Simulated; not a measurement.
# I6Tl2Pb2, a composed functional: a self-consistent calculation at fixed positions

Program: an electronic-structure code (development build), plane waves with its own PAW datasets. The cell is strained, with displaced atoms. It was generated, and needn't be a real material.

## Input

Lengths are in Å, energies in eV and positions fractional. Keys for the starting density, mixing and convergence are left out.

```yaml
crystal:
  lattice:
    - [4.558675, 0.127536, 0.038892]
    - [2.074108, -7.500061, 0.092476]
    - [-0.099707, 0.116347, -11.367927]
  atoms:
    - { symbol: I, position: [0.925494, 0.126984, 0.760122] }
    - { symbol: I, position: [0.073116, 0.878413, 0.269771] }
    - { symbol: Tl, position: [0.266674, 0.496649, 0.74441] }
    - { symbol: Tl, position: [0.815679, 0.487335, 0.271099] }
    - { symbol: I, position: [0.59176, 0.75196, 0.932068] }
    - { symbol: I, position: [0.359313, 0.285525, 0.440128] }
    - { symbol: I, position: [0.341654, 0.318165, 0.062436] }
    - { symbol: I, position: [0.67427, 0.740321, 0.559262] }
    - { symbol: Pb, position: [0.045238, 0.002474, 0.980311] }
    - { symbol: Pb, position: [0.019331, 0.010963, 0.500109] }
kpoints:
  mp_grid: { grid: [4, 3, 2], shift: [0.5, 0.0, 0.0] }
magnetization:
  spin_polarized: false
scf:
  occupations: { method: fermi_dirac }
  lower_state_search: "off"
hamiltonian:
  pseudopotentials: { kind: paw }
  xc: { exchange: rpbe, correlation: vwn5 }
basis:
  ecutwfc: 420
```

## Result

- Free energy: -92657.6641 eV per cell, -9265.7664 eV per atom (its zero depends on the PAW datasets)
- Energy extrapolated to zero smearing: -92657.6641 eV per cell
- Valence electrons: 156
- k-points at the start of the run: 12
- Spin: not polarised

Electrons near each atom are the smooth valence density's integral over a sphere (radii in Å: I 1.40, Tl 1.40, Pb 1.40). The spheres may overlap, only waves up to 11 Å⁻¹ are summed, and the values aren't ionic charges.

| Atom | Electrons |
|---|---|
| I 1 | 15.26 |
| I 2 | 15.21 |
| Tl 3 | 11.14 |
| Tl 4 | 11.17 |
| I 5 | 15.21 |
| I 6 | 15.19 |
| I 7 | 15.16 |
| I 8 | 15.18 |
| Pb 9 | 12.01 |
| Pb 10 | 11.98 |

Long-wave Fourier components of the smooth valence density, as the integral over the cell of the density times exp(-iG·r), in electrons:

| h k l | d, Å | Re | Im |
|---|---|---|---|
| 0 0 1 | 11.365 | -3.56 | 2.21 |
| 0 1 0 | 7.554 | 13.1 | -0.82 |
| 0 1 -1 | 6.352 | 1.26 | -4.98 |
| 0 1 1 | 6.232 | -2.40 | 3.75 |
| 0 0 2 | 5.683 | 14.1 | 10.9 |
| 0 1 -2 | 4.587 | 15.1 | -5.77 |
| 0 1 2 | 4.497 | 11.8 | 7.71 |
| 1 0 0 | 4.428 | 13.3 | -7.00 |
| 1 1 0 | 4.294 | 8.16 | -0.85 |
| 1 0 -1 | 4.142 | 3.81 | -1.87 |
| 1 0 1 | 4.109 | -13.2 | -10.4 |
| 1 1 -1 | 4.048 | -1.37 | -7.14 |
| 1 1 1 | 3.987 | 9.26 | -0.57 |
| 0 0 3 | 3.788 | 3.34 | 2.45 |

This state isn't known to be the ground state.
